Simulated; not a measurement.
# CdNi3NOs2, a composed functional +U: a self-consistent calculation at fixed positions

Program: an electronic-structure code (development build), plane waves with its own PAW datasets. The cell is a stack of two films. It was generated, and needn't be a real material.

## Input

Lengths are in Å, energies in eV and positions fractional. Keys for the starting density, mixing and convergence are left out.

```yaml
crystal:
  lattice:
    - [3.990617, -0.004684, 0.017102]
    - [-0.003776, 3.200008, 0.002051]
    - [0.028783, 0.004282, 6.670814]
  atoms:
    - { symbol: Cd, position: [0.038657, 0.98305, 0.462429] }
    - { symbol: Ni, position: [0.54378, 0.973367, 0.164303], spin: 2.0 }
    - { symbol: Ni, position: [0.526953, 0.482174, 0.455022], spin: 2.0 }
    - { symbol: Ni, position: [0.021798, 0.47853, 0.153027], spin: 2.0 }
    - { symbol: "N", position: [0.535844, 0.48536, 0.156773] }
    - { symbol: Os, position: [0.026621, 0.202095, 0.789387], spin: 2.0 }
    - { symbol: Os, position: [0.519617, 0.67296, 0.890132], spin: 2.0 }
kpoints:
  mp_grid: { grid: [5, 6, 3], shift: [0.5, 0.5, 0.5] }
magnetization:
  spin_polarized: true
scf:
  occupations: { method: fermi_dirac }
hamiltonian:
  pseudopotentials: { kind: paw }
  xc: { exchange: r2scan, correlation: pbe }
  hubbard:
    projectors: all-electron-ortho-atomic
    sites: [{ species: Ni, l: d, u: 6.62, j: 0.7 }]
basis:
  ecutwfc: 500
```

## Result

- Free energy: -48963.8625 eV per cell, -6994.8375 eV per atom (its zero depends on the PAW datasets)
- Energy extrapolated to zero smearing: -48963.8069 eV per cell
- Valence electrons: 111
- k-points at the start of the run: 45
- Spin: collinear
- Total spin moment of the cell: about 1.8 μB

Electrons near each atom are the smooth valence density's integral over a sphere (radii in Å: Cd 1.40, Ni 1.38, N 1.02, Os 1.40). The spheres may overlap, only waves up to 11 Å⁻¹ are summed, and the values aren't ionic charges. The spin moments are the program's own, from other spheres that don't overlap.

| Atom | Electrons | Spin moment, μB |
|---|---|---|
| Cd 1 | 19.38 | 0.00 |
| Ni 2 | 20.50 | -0.02 |
| Ni 3 | 17.80 | 0.89 |
| Ni 4 | 18.14 | 0.79 |
| N 5 | 5.86 | -0.12 |
| Os 6 | 15.09 | 0.05 |
| Os 7 | 15.48 | 0.06 |

Long-wave Fourier components of the smooth valence density, as its integral over the cell times exp(-iG·r), in electrons:

| h k l | d, Å | Re | Im |
|---|---|---|---|
| 0 0 1 | 6.671 | 1.28 | -18.4 |
| 1 0 0 | 3.990 | -3.16 | 1.22 |
| 1 0 1 | 3.438 | -3.21 | 10.2 |
| 1 0 -1 | 3.412 | -9.50 | -4.25 |
| 0 0 2 | 3.335 | 4.80 | -0.57 |
| 0 1 0 | 3.200 | -5.05 | -0.72 |
| 0 1 1 | 2.887 | -1.59 | 6.70 |
| 0 1 -1 | 2.884 | -8.28 | 1.19 |
| 1 0 2 | 2.570 | -3.74 | -4.42 |
| 1 0 -2 | 2.548 | -7.40 | 2.83 |
| 1 -1 0 | 2.499 | 9.80 | 12.8 |
| 1 1 0 | 2.494 | 5.45 | -15.3 |
| 1 -1 1 | 2.344 | -32.7 | 32.7 |
| 1 1 1 | 2.341 | -20.7 | 10.4 |

This state isn't known to be the ground state.
